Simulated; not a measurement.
# Pt5Sr, PBE: a self-consistent calculation at fixed positions

Program: an electronic-structure code (development build), plane waves with its own PAW datasets. The cell is strained, with displaced atoms. It was generated, and needn't be a real material.

## Input

Lengths are in Å, energies in eV and positions fractional. Keys for the starting density, mixing and convergence are left out.

```yaml
crystal:
  lattice:
    - [5.549438, 0.08389, 0.060163]
    - [-2.702068, 4.572255, -0.013006]
    - [0.048648, 0.015944, 4.293337]
  atoms:
    - { symbol: Pt, position: [0.535853, 0.037817, 0.477237] }
    - { symbol: Pt, position: [0.467903, 0.487676, 0.496984] }
    - { symbol: Pt, position: [0.969025, 0.50005, 0.472997] }
    - { symbol: Pt, position: [0.339684, 0.652862, 0.996036] }
    - { symbol: Pt, position: [0.661566, 0.378006, 0.041004] }
    - { symbol: Sr, position: [0.027976, 0.018251, 0.017462] }
kpoints:
  mp_grid: { grid: [4, 4, 4], shift: [0.0, 0.0, 0.5] }
magnetization:
  spin_polarized: false
scf:
  occupations: { method: fermi_dirac }
  lower_state_search: "off"
hamiltonian:
  pseudopotentials: { kind: paw }
  xc: pbe
basis:
  ecutwfc: 420
```

## Result

- Free energy: -66160.6054 eV per cell, -11026.7676 eV per atom (its zero depends on the PAW datasets)
- Energy extrapolated to zero smearing: -66160.5329 eV per cell
- Valence electrons: 100
- k-points at the start of the run: 32
- Spin: not polarised

Electrons near each atom are the smooth valence density's integral over a sphere (radii in Å: Pt 1.40, Sr 1.40). The spheres may overlap, only waves up to 11 Å⁻¹ are summed, and the values aren't ionic charges.

| Atom | Electrons |
|---|---|
| Pt 1 | 17.22 |
| Pt 2 | 17.32 |
| Pt 3 | 17.22 |
| Pt 4 | 17.13 |
| Pt 5 | 17.38 |
| Sr 6 | 8.14 |

Long-wave Fourier components of the smooth valence density, as its integral over the cell times exp(-iG·r), in electrons:

| h k l | d, Å | Re | Im |
|---|---|---|---|
| 1 0 0 | 4.819 | -22.8 | 1.95 |
| 1 -1 0 | 4.690 | -16.0 | -2.41 |
| 0 1 0 | 4.612 | -26.5 | -3.45 |
| 0 0 1 | 4.293 | -7.41 | -8.51 |
| 1 0 1 | 3.242 | 7.53 | -2.87 |
| 1 -1 1 | 3.191 | 5.66 | 3.62 |
| 1 0 -1 | 3.170 | 0.71 | -4.32 |
| 0 1 1 | 3.153 | -0.73 | 6.62 |
| 1 -1 -1 | 3.143 | 12.6 | -2.87 |
| 0 1 -1 | 3.131 | 4.64 | 2.69 |
| 2 -1 0 | 2.773 | 14.3 | -8.41 |
| 1 1 0 | 2.725 | 14.0 | 2.09 |
| 1 -2 0 | 2.655 | 11.5 | 2.50 |
| 2 0 0 | 2.410 | 18.9 | 1.78 |

This state isn't known to be the ground state.
